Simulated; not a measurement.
# SbMnAg, PBE: a self-consistent calculation at fixed positions

Program: an electronic-structure code (development build), plane waves with its own PAW datasets. The cell is a known structure type with other elements put in, then strained and with its atoms displaced. It was generated, and needn't be a real material.

## Input

Lengths are in Å, energies in eV and positions fractional. Keys for the starting density, mixing and convergence are left out.

```yaml
crystal:
  lattice:
    - [-0.025926, 3.071603, 2.945752]
    - [2.881826, 0.054062, 2.865764]
    - [2.926317, 3.036106, 0.009571]
  atoms:
    - { symbol: Sb, position: [0.016059, 0.990347, 0.990172] }
    - { symbol: Mn, position: [0.504866, 0.464629, 0.5357] }
    - { symbol: Ag, position: [0.21973, 0.282462, 0.247075] }
kpoints:
  mp_grid: { grid: [5, 5, 5], shift: [0.5, 0.0, 0.5] }
magnetization:
  spin_polarized: false
scf:
  occupations: { method: fermi_dirac }
  lower_state_search: "off"
hamiltonian:
  pseudopotentials: { kind: paw }
  xc: pbe
basis:
  ecutwfc: 420
```

## Result

- Free energy: -17970.0740 eV per cell, -5990.0247 eV per atom (its zero depends on the PAW datasets)
- Energy extrapolated to zero smearing: -17969.9701 eV per cell
- Valence electrons: 49
- k-points at the start of the run: 63
- Spin: not polarised

Electrons near each atom are the smooth valence density's integral over a sphere (radii in Å: Sb 1.40, Mn 1.40, Ag 1.40). The spheres may overlap, only waves up to 11 Å⁻¹ are summed, and the values aren't ionic charges.

| Atom | Electrons |
|---|---|
| Sb 1 | 13.46 |
| Mn 2 | 14.59 |
| Ag 3 | 18.81 |

Long-wave Fourier components of the smooth valence density, as its integral over the cell times exp(-iG·r), in electrons:

| h k l | d, Å | Re | Im |
|---|---|---|---|
| 1 0 0 | 3.457 | 1.13 | -14.2 |
| 1 1 1 | 3.415 | -1.51 | 14.3 |
| 0 0 1 | 3.403 | -0.94 | -10.5 |
| 0 1 0 | 3.333 | -3.97 | -15.1 |
| 1 0 1 | 3.026 | 6.68 | -5.65 |
| 0 1 1 | 2.916 | 6.73 | 3.32 |
| 1 1 0 | 2.899 | 6.35 | 1.79 |
| 2 1 1 | 2.126 | 23.1 | 0.74 |
| 1 1 2 | 2.107 | 22.8 | -1.31 |
| 1 -1 0 | 2.093 | 21.8 | 0.44 |
| 1 0 -1 | 2.082 | 22.4 | 2.03 |
| 0 1 -1 | 2.062 | 21.5 | 1.44 |
| 1 2 1 | 2.032 | 21.7 | 0.24 |
| 2 0 1 | 1.827 | -4.25 | 7.79 |

This state isn't known to be the ground state.
